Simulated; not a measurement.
# Pb2O7N2F2, r2SCAN: a self-consistent calculation at fixed positions

Program: an electronic-structure code (development build), plane waves with its own PAW datasets. The cell is strained, with displaced atoms. It was generated, and needn't be a real material.

## Input

Lengths are in Å, energies in eV and positions fractional. Keys for the starting density, mixing and convergence are left out.

```yaml
crystal:
  lattice:
    - [-5.400198, 0.02237, 0.008318]
    - [-0.007896, -0.00785, 5.041556]
    - [-0.03652, 7.659855, 2.508736]
  atoms:
    - { symbol: Pb, position: [0.992448, 0.120697, 0.761214] }
    - { symbol: Pb, position: [0.00191, 0.868802, 0.240523] }
    - { symbol: O, position: [0.497174, 0.289288, 0.766757] }
    - { symbol: O, position: [0.495155, 0.053132, 0.237099] }
    - { symbol: O, position: [0.283981, 0.6753, 0.621233] }
    - { symbol: O, position: [0.708442, 0.292212, 0.381574] }
    - { symbol: O, position: [0.711098, 0.674751, 0.623831] }
    - { symbol: O, position: [0.289587, 0.302631, 0.378997] }
    - { symbol: "N", position: [0.499945, 0.555999, 0.674366] }
    - { symbol: "N", position: [0.499114, 0.227864, 0.31742] }
    - { symbol: F, position: [0.750024, 0.770758, 0.002312] }
    - { symbol: F, position: [0.254531, 0.767463, 0.997649] }
    - { symbol: O, position: [0.997167, 0.285822, 0.995902] }
kpoints:
  mp_grid: { grid: [4, 4, 3], shift: [0.0, 0.0, 0.0] }
magnetization:
  spin_polarized: false
scf:
  occupations: { method: fermi_dirac }
  lower_state_search: "off"
hamiltonian:
  pseudopotentials: { kind: paw }
  xc: r2scan
basis:
  ecutwfc: 500
```

## Result

- Free energy: -30194.1547 eV per cell, -2322.6273 eV per atom (its zero depends on the PAW datasets)
- Energy extrapolated to zero smearing: -30193.9513 eV per cell
- Valence electrons: 94
- k-points at the start of the run: 26
- Spin: not polarised

Electrons near each atom are the smooth valence density's integral over a sphere (radii in Å: Pb 1.40, O 0.95, N 1.02, F 0.96). The spheres may overlap, only waves up to 11 Å⁻¹ are summed, and the values aren't ionic charges.

| Atom | Electrons |
|---|---|
| Pb 1 | 11.69 |
| Pb 2 | 11.67 |
| O 3 | 5.79 |
| O 4 | 5.94 |
| O 5 | 5.79 |
| O 6 | 5.78 |
| O 7 | 5.85 |
| O 8 | 5.77 |
| N 9 | 6.13 |
| N 10 | 6.25 |
| F 11 | 6.58 |
| F 12 | 6.57 |
| O 13 | 5.34 |

Long-wave Fourier components of the smooth valence density, as its integral over the cell times exp(-iG·r), in electrons:

| h k l | d, Å | Re | Im |
|---|---|---|---|
| 0 0 1 | 7.664 | 1.62 | 0.20 |
| 1 0 0 | 5.400 | 2.81 | 0.13 |
| 0 1 0 | 4.794 | 7.48 | -2.07 |
| 0 1 1 | 4.785 | 8.65 | -2.36 |
| 1 0 1 | 4.432 | 11.6 | 0.50 |
| 1 0 -1 | 4.397 | 12.8 | -0.19 |
| 0 0 2 | 3.832 | -13.8 | 0.46 |
| 0 1 -1 | 3.594 | 8.55 | 17.5 |
| 1 1 1 | 3.591 | 12.9 | 4.23 |
| 1 1 0 | 3.586 | 12.4 | 4.79 |
| 1 -1 0 | 3.584 | 11.6 | -3.75 |
| 0 1 2 | 3.583 | 9.80 | 17.5 |
| 1 -1 -1 | 3.571 | 13.5 | -3.77 |
| 1 0 2 | 3.137 | 1.45 | 0.19 |

This state isn't known to be the ground state.
